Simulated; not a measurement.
# Se4Sb2Tl2, BLYP: a self-consistent calculation at fixed positions

Program: an electronic-structure code (development build), plane waves with its own PAW datasets. The cell is strained, with displaced atoms. It was generated, and needn't be a real material.

## Input

Lengths are in Å, energies in eV and positions fractional. Keys for the starting density, mixing and convergence are left out.

```yaml
crystal:
  lattice:
    - [4.092172, -0.035201, -0.169632]
    - [-0.037895, 4.423059, -0.066277]
    - [-0.486983, -0.176738, 12.068489]
  atoms:
    - { symbol: Se, position: [0.996026, 0.498509, 0.26659] }
    - { symbol: Se, position: [0.489482, 0.472889, 0.772842] }
    - { symbol: Se, position: [0.997854, 0.53207, 0.723218] }
    - { symbol: Se, position: [0.511466, 0.501736, 0.228714] }
    - { symbol: Sb, position: [0.980741, 0.987487, 0.996162] }
    - { symbol: Sb, position: [0.500892, 0.99974, 0.504027] }
    - { symbol: Tl, position: [0.489188, 0.489463, 0.006531] }
    - { symbol: Tl, position: [0.02987, 0.487639, 0.493516] }
kpoints:
  mp_grid: { grid: [5, 4, 2], shift: [0.5, 0.5, 0.0] }
magnetization:
  spin_polarized: false
scf:
  occupations: { method: gaussian, width: 0.1853 }
  lower_state_search: "off"
hamiltonian:
  pseudopotentials: { kind: paw }
  xc: blyp
basis:
  ecutwfc: 420
```

## Result

- Free energy: -57858.8764 eV per cell, -7232.3596 eV per atom (its zero depends on the PAW datasets)
- Energy extrapolated to zero smearing: -57858.8213 eV per cell
- Valence electrons: 120
- k-points at the start of the run: 20
- Spin: not polarised

Electrons near each atom are the smooth valence density's integral over a sphere (radii in Å: Se 1.40, Sb 1.40, Tl 1.40). The spheres may overlap, only waves up to 11 Å⁻¹ are summed, and the values aren't ionic charges.

| Atom | Electrons |
|---|---|
| Se 1 | 15.71 |
| Se 2 | 15.51 |
| Se 3 | 15.51 |
| Se 4 | 15.73 |
| Sb 5 | 13.04 |
| Sb 6 | 13.05 |
| Tl 7 | 11.39 |
| Tl 8 | 11.39 |

Long-wave Fourier components of the smooth valence density, as its integral over the cell times exp(-iG·r), in electrons:

| h k l | d, Å | Re | Im |
|---|---|---|---|
| 0 0 1 | 12.034 | 0.07 | -0.44 |
| 0 0 2 | 6.017 | -7.80 | -1.53 |
| 0 1 0 | 4.421 | -47.9 | -0.02 |
| 0 1 -1 | 4.192 | 0.31 | -1.63 |
| 0 1 1 | 4.109 | -0.55 | 2.10 |
| 1 0 0 | 4.082 | -0.16 | -0.34 |
| 0 0 3 | 4.011 | -0.21 | 0.52 |
| 1 0 -1 | 3.965 | -4.55 | 2.34 |
| 1 0 1 | 3.772 | -0.98 | 2.06 |
| 0 1 -2 | 3.616 | 48.4 | -1.91 |
| 1 0 -2 | 3.514 | -0.69 | -1.88 |
| 0 1 2 | 3.512 | 50.6 | 0.51 |
| 1 0 2 | 3.256 | 0.23 | -0.67 |
| 1 -1 0 | 3.028 | 0.41 | -2.03 |

This state isn't known to be the ground state.
